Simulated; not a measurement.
# P4Sn2Zn2, r2SCAN with spin-orbit coupling: a self-consistent calculation at fixed positions

Program: an electronic-structure code (development build), plane waves with its own PAW datasets. The cell is a known structure type with other elements put in, then strained and with its atoms displaced. It was generated, and needn't be a real material.

## Input

Lengths are in Å, energies in eV and positions fractional. Keys for the starting density, mixing and convergence are left out.

```yaml
crystal:
  lattice:
    - [-0.000936, 5.596705, -0.04843]
    - [5.591236, -0.000936, -0.010902]
    - [2.80587, 2.845503, -5.555471]
  atoms:
    - { symbol: P, position: [0.34948, 0.388576, 0.753557] }
    - { symbol: P, position: [0.648114, 0.139105, 0.253657] }
    - { symbol: P, position: [0.901128, 0.884018, 0.732881] }
    - { symbol: P, position: [0.172691, 0.628215, 0.236829] }
    - { symbol: Sn, position: [0.509707, 0.494787, 0.018159] }
    - { symbol: Sn, position: [0.258793, 0.762889, 0.494441] }
    - { symbol: Zn, position: [0.019979, 0.001786, 0.998005] }
    - { symbol: Zn, position: [0.727222, 0.255818, 0.48085] }
kpoints:
  mp_grid: { grid: [4, 4, 3], shift: [0.5, 0.0, 0.0] }
magnetization:
  noncollinear: true
  spin_orbit: true
scf:
  occupations: { method: fermi_dirac, width: 0.0131 }
hamiltonian:
  pseudopotentials: { kind: paw_fr }
  xc: r2scan
basis:
  ecutwfc: 500
```

## Result

- Free energy: -21739.5995 eV per cell, -2717.4499 eV per atom (its zero depends on the PAW datasets)
- Energy extrapolated to zero smearing: -21739.5995 eV per cell
- Valence electrons: 72
- k-points at the start of the run: 24
- Spin: spinor wavefunctions, with every site's spin moment under 0.01 μB

Electrons near each atom are the smooth valence density's integral over a sphere (radii in Å: P 1.39, Sn 1.40, Zn 1.40). The spheres may overlap, only waves up to 11 Å⁻¹ are summed, and the values aren't ionic charges.

| Atom | Electrons |
|---|---|
| P 1 | 4.73 |
| P 2 | 4.95 |
| P 3 | 4.74 |
| P 4 | 4.89 |
| Sn 5 | 12.61 |
| Sn 6 | 12.66 |
| Zn 7 | 11.38 |
| Zn 8 | 11.43 |

Long-wave Fourier components of the smooth valence density, as its integral over the cell times exp(-iG·r), in electrons:

| h k l | d, Å | Re | Im |
|---|---|---|---|
| 0 0 1 | 5.525 | -0.09 | -2.79 |
| 1 0 1 | 5.027 | 2.62 | 2.52 |
| 0 1 1 | 4.997 | -2.90 | 0.22 |
| 0 1 0 | 4.981 | -0.47 | 0.16 |
| 1 0 0 | 4.958 | -2.51 | -2.53 |
| 1 -1 0 | 3.956 | 0.04 | -2.64 |
| 1 1 1 | 3.954 | -0.01 | -4.97 |
| 1 1 2 | 3.239 | 33.1 | -9.26 |
| 1 -1 1 | 3.231 | 34.3 | 8.90 |
| 1 -1 -1 | 3.202 | 33.7 | -8.65 |
| 1 1 0 | 3.193 | 35.8 | 6.45 |
| 1 0 2 | 3.101 | -2.72 | 1.17 |
| 0 1 2 | 3.082 | 3.07 | 1.64 |
| 0 1 -1 | 3.071 | 0.58 | -1.23 |

This state isn't known to be the ground state.
